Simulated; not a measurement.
# Pb2O6Rb4, r2SCAN: a self-consistent calculation at fixed positions

Program: an electronic-structure code (development build), plane waves with its own PAW datasets. The cell matches entry 1527545 of the Crystallography Open Database, at 1.038 times its volume per atom. It carries a charge of -2 e.

## Input

Lengths are in Å, energies in eV and positions fractional. Keys for the starting density, mixing and convergence are left out.

```yaml
crystal:
  lattice:
    - [5.486054, 3.793365, 0.0]
    - [5.486054, -3.793365, 0.0]
    - [0.0, 0.0, -6.085379]
  atoms:
    - { symbol: Pb, position: [0.0924, 0.9076, 0.75] }
    - { symbol: Pb, position: [0.9076, 0.0924, 0.25] }
    - { symbol: O, position: [0.123, 0.123, 0.0] }
    - { symbol: O, position: [0.877, 0.877, 0.5] }
    - { symbol: O, position: [0.877, 0.877, 0.0] }
    - { symbol: O, position: [0.123, 0.123, 0.5] }
    - { symbol: O, position: [0.39, 0.61, 0.81] }
    - { symbol: O, position: [0.61, 0.39, 0.31] }
    - { symbol: Rb, position: [0.4818, 0.1938, 0.75] }
    - { symbol: Rb, position: [0.5182, 0.8062, 0.25] }
    - { symbol: Rb, position: [0.8062, 0.5182, 0.75] }
    - { symbol: Rb, position: [0.1938, 0.4818, 0.25] }
kpoints:
  mp_grid: { grid: [3, 3, 3], shift: [0.0, 0.0, 0.5] }
magnetization:
  spin_polarized: false
scf:
  occupations: { method: methfessel_paxton, width: 0.01 }
  lower_state_search: "off"
hamiltonian:
  pseudopotentials: { kind: paw }
  xc: r2scan
total_charge: -2
basis:
  ecutwfc: 500
```

## Result

- Free energy: -40349.6439 eV per cell, -3362.4703 eV per atom (its zero depends on the PAW datasets)
- Energy extrapolated to zero smearing: -40349.6439 eV per cell
- Valence electrons: 102
- k-points at the start of the run: 8
- Spin: not polarised

Electrons near each atom are the smooth valence density's integral over a sphere (radii in Å: Pb 1.40, O 0.95, Rb 1.40). The spheres may overlap, only waves up to 11 Å⁻¹ are summed, and the values aren't ionic charges.

| Atom | Electrons |
|---|---|
| Pb 1 | 12.31 |
| Pb 2 | 12.31 |
| O 3 | 5.70 |
| O 4 | 5.70 |
| O 5 | 5.70 |
| O 6 | 5.70 |
| O 7 | 5.58 |
| O 8 | 5.58 |
| Rb 9 | 7.53 |
| Rb 10 | 7.53 |
| Rb 11 | 7.53 |
| Rb 12 | 7.53 |

Long-wave Fourier components of the smooth valence density, as the integral over the cell of the density times exp(-iG·r), in electrons:

| h k l | d, Å | Re | Im |
|---|---|---|---|
| 0 1 0 | 6.240 | 17.8 | 0.00 |
| 1 0 0 | 6.240 | 17.8 | 0.00 |
| 1 1 0 | 5.486 | 22.2 | 0.00 |
| 0 1 1 | 4.357 | -7.75 | 2.62 |
| 0 1 -1 | 4.357 | 7.75 | 2.62 |
| 1 0 1 | 4.357 | 7.75 | -2.62 |
| 1 0 -1 | 4.357 | -7.75 | -2.62 |
| 1 -1 0 | 3.793 | 25.0 | 0.00 |
| 1 2 0 | 3.295 | 4.07 | 0.00 |
| 2 1 0 | 3.295 | 4.07 | 0.00 |
| 1 -1 1 | 3.219 | 23.4 | 3.57 |
| 1 -1 -1 | 3.219 | -23.4 | 3.57 |
| 0 2 0 | 3.120 | 10.2 | 0.00 |
| 2 0 0 | 3.120 | 10.2 | 0.00 |

This state isn't known to be the ground state.
